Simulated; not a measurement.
# Nd2Pd2K2O6, a composed functional: a self-consistent calculation at fixed positions

Program: an electronic-structure code (development build), plane waves with its own PAW datasets. The cell is strained, with displaced atoms. It was generated, and needn't be a real material.

## Input

Lengths are in Å, energies in eV and positions fractional. Keys for the starting density, mixing and convergence are left out.

```yaml
crystal:
  lattice:
    - [-0.000626, 3.928794, 0.000645]
    - [6.576432, -1.965444, -0.002587]
    - [1.898842, -0.001467, -7.094266]
  atoms:
    - { symbol: Nd, position: [0.6539, 0.30067, 0.92086] }
    - { symbol: Nd, position: [0.356331, 0.704141, 0.077092] }
    - { symbol: Pd, position: [0.0117, 0.016993, 0.223379] }
    - { symbol: Pd, position: [0.993743, 0.994391, 0.775601] }
    - { symbol: K, position: [0.355662, 0.713696, 0.559929] }
    - { symbol: K, position: [0.624116, 0.286969, 0.437456] }
    - { symbol: O, position: [0.826872, 0.658039, 0.868505] }
    - { symbol: O, position: [0.172132, 0.337153, 0.129797] }
    - { symbol: O, position: [0.496891, 0.991926, 0.803515] }
    - { symbol: O, position: [0.509424, 0.014983, 0.196658] }
    - { symbol: O, position: [0.156199, 0.298019, 0.718878] }
    - { symbol: O, position: [0.854427, 0.700371, 0.276542] }
kpoints:
  mp_grid: { grid: [5, 3, 3], shift: [0.5, 0.0, 0.5] }
magnetization:
  spin_polarized: false
scf:
  occupations: { method: cold, width: 0.2772 }
  lower_state_search: "off"
hamiltonian:
  pseudopotentials: { kind: paw }
  xc:
    exchange: { pbe: { weight: 1.0, kappa: 1.06, mu: 0.262 } }
    correlation: pbesol
basis:
  ecutwfc: 420
```

## Result

- Free energy: -35375.3670 eV per cell, -2947.9473 eV per atom (its zero depends on the PAW datasets)
- Energy extrapolated to zero smearing: -35375.1147 eV per cell
- Valence electrons: 118
- k-points at the start of the run: 23
- Spin: not polarised

Electrons near each atom are the smooth valence density's integral over a sphere (radii in Å: Nd 1.40, Pd 1.40, K 1.40, O 0.95). The spheres may overlap, only waves up to 11 Å⁻¹ are summed, and the values aren't ionic charges.

| Atom | Electrons |
|---|---|
| Nd 1 | 11.60 |
| Nd 2 | 11.57 |
| Pd 3 | 17.77 |
| Pd 4 | 17.80 |
| K 5 | 7.89 |
| K 6 | 7.90 |
| O 7 | 5.65 |
| O 8 | 5.66 |
| O 9 | 5.76 |
| O 10 | 5.76 |
| O 11 | 5.68 |
| O 12 | 5.65 |

Long-wave Fourier components of the smooth valence density, as its integral over the cell times exp(-iG·r), in electrons:

| h k l | d, Å | Re | Im |
|---|---|---|---|
| 0 0 1 | 7.094 | 21.3 | 0.03 |
| 0 1 0 | 6.352 | 23.7 | -1.39 |
| 0 1 1 | 5.491 | 7.66 | -0.22 |
| 0 1 -1 | 4.220 | -1.53 | -0.02 |
| 1 -1 0 | 3.754 | 11.2 | -0.12 |
| 1 0 0 | 3.753 | 9.55 | -0.61 |
| 0 0 2 | 3.547 | -25.0 | -0.16 |
| 0 1 2 | 3.507 | -25.7 | 0.74 |
| 1 -1 -1 | 3.428 | 0.39 | 0.62 |
| 1 0 1 | 3.427 | -0.20 | 0.94 |
| 0 2 1 | 3.227 | -1.64 | 0.29 |
| 1 0 -1 | 3.218 | 3.93 | 0.64 |
| 1 -1 1 | 3.217 | 2.02 | 0.43 |
| 0 2 0 | 3.176 | 0.33 | -1.92 |

This state isn't known to be the ground state.
